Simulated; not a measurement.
# Cd6Ce4, PBE: a self-consistent calculation at fixed positions

Program: an electronic-structure code (development build), plane waves with its own PAW datasets. The system is an isolated atom, molecule or cluster in a periodic box.

## Input

Lengths are in Å, energies in eV and positions fractional. Keys for the starting density, mixing and convergence are left out.

```yaml
crystal:
  lattice:
    - [15.030479, 0.0, 0.0]
    - [0.0, 15.030479, 0.0]
    - [0.0, 0.0, 15.030479]
  atoms:
    - { symbol: Cd, position: [0.5, 0.5, 0.5] }
    - { symbol: Ce, position: [0.389411358, 0.610588642, 0.389411358] }
    - { symbol: Ce, position: [0.610588642, 0.389411358, 0.389411358] }
    - { symbol: Cd, position: [0.5, 0.278822716, 0.5] }
    - { symbol: Ce, position: [0.610588642, 0.610588642, 0.610588642] }
    - { symbol: Cd, position: [0.278822716, 0.5, 0.5] }
    - { symbol: Cd, position: [0.5, 0.721177284, 0.5] }
    - { symbol: Cd, position: [0.5, 0.5, 0.278822716] }
    - { symbol: Ce, position: [0.389411358, 0.389411358, 0.610588642] }
    - { symbol: Cd, position: [0.721177284, 0.5, 0.5] }
kpoints:
  mp_grid: { grid: [1, 1, 1], shift: [0.0, 0.0, 0.0] }
magnetization:
  spin_polarized: false
scf:
  occupations: { method: fermi_dirac, width: 0.0218 }
  lower_state_search: "off"
hamiltonian:
  pseudopotentials: { kind: paw }
  xc: pbe
basis:
  ecutwfc: 420
```

## Result

- Free energy: -75813.0600 eV per cell, -7581.3060 eV per atom (its zero depends on the PAW datasets)
- Energy extrapolated to zero smearing: -75812.9771 eV per cell
- Valence electrons: 168
- k-points at the start of the run: 1
- Spin: not polarised

Electrons near each atom are the smooth valence density's integral over a sphere (radii in Å: Cd 1.40, Ce 1.40). The spheres may overlap, only waves up to 11 Å⁻¹ are summed, and the values aren't ionic charges.

| Atom | Electrons |
|---|---|
| Cd 1 | 19.04 |
| Ce 2 | 9.45 |
| Ce 3 | 9.45 |
| Cd 4 | 18.80 |
| Ce 5 | 9.41 |
| Cd 6 | 18.80 |
| Cd 7 | 18.80 |
| Cd 8 | 18.80 |
| Ce 9 | 9.41 |
| Cd 10 | 18.80 |

Long-wave Fourier components of the smooth valence density, as its integral over the cell times exp(-iG·r), in electrons:

| h k l | d, Å | Re | Im |
|---|---|---|---|
| 0 0 1 | 15.030 | -137 | -19.5 |
| 0 1 0 | 15.030 | -121 | 0.00 |
| 1 0 0 | 15.030 | -121 | 0.00 |
| 0 1 1 | 10.628 | 94.3 | 19.1 |
| 0 1 -1 | 10.628 | 94.3 | -19.1 |
| 1 0 1 | 10.628 | 94.3 | 19.1 |
| 1 0 -1 | 10.628 | 94.3 | -19.1 |
| 1 1 0 | 10.628 | 78.3 | 0.00 |
| 1 -1 0 | 10.628 | 78.4 | 0.00 |
| 1 1 1 | 8.678 | -55.1 | -29.1 |
| 1 1 -1 | 8.678 | -55.1 | 29.1 |
| 1 -1 1 | 8.678 | -55.1 | -8.45 |
| 1 -1 -1 | 8.678 | -55.1 | 8.45 |
| 0 0 2 | 7.515 | 83.8 | 6.51 |

This state isn't known to be the ground state.
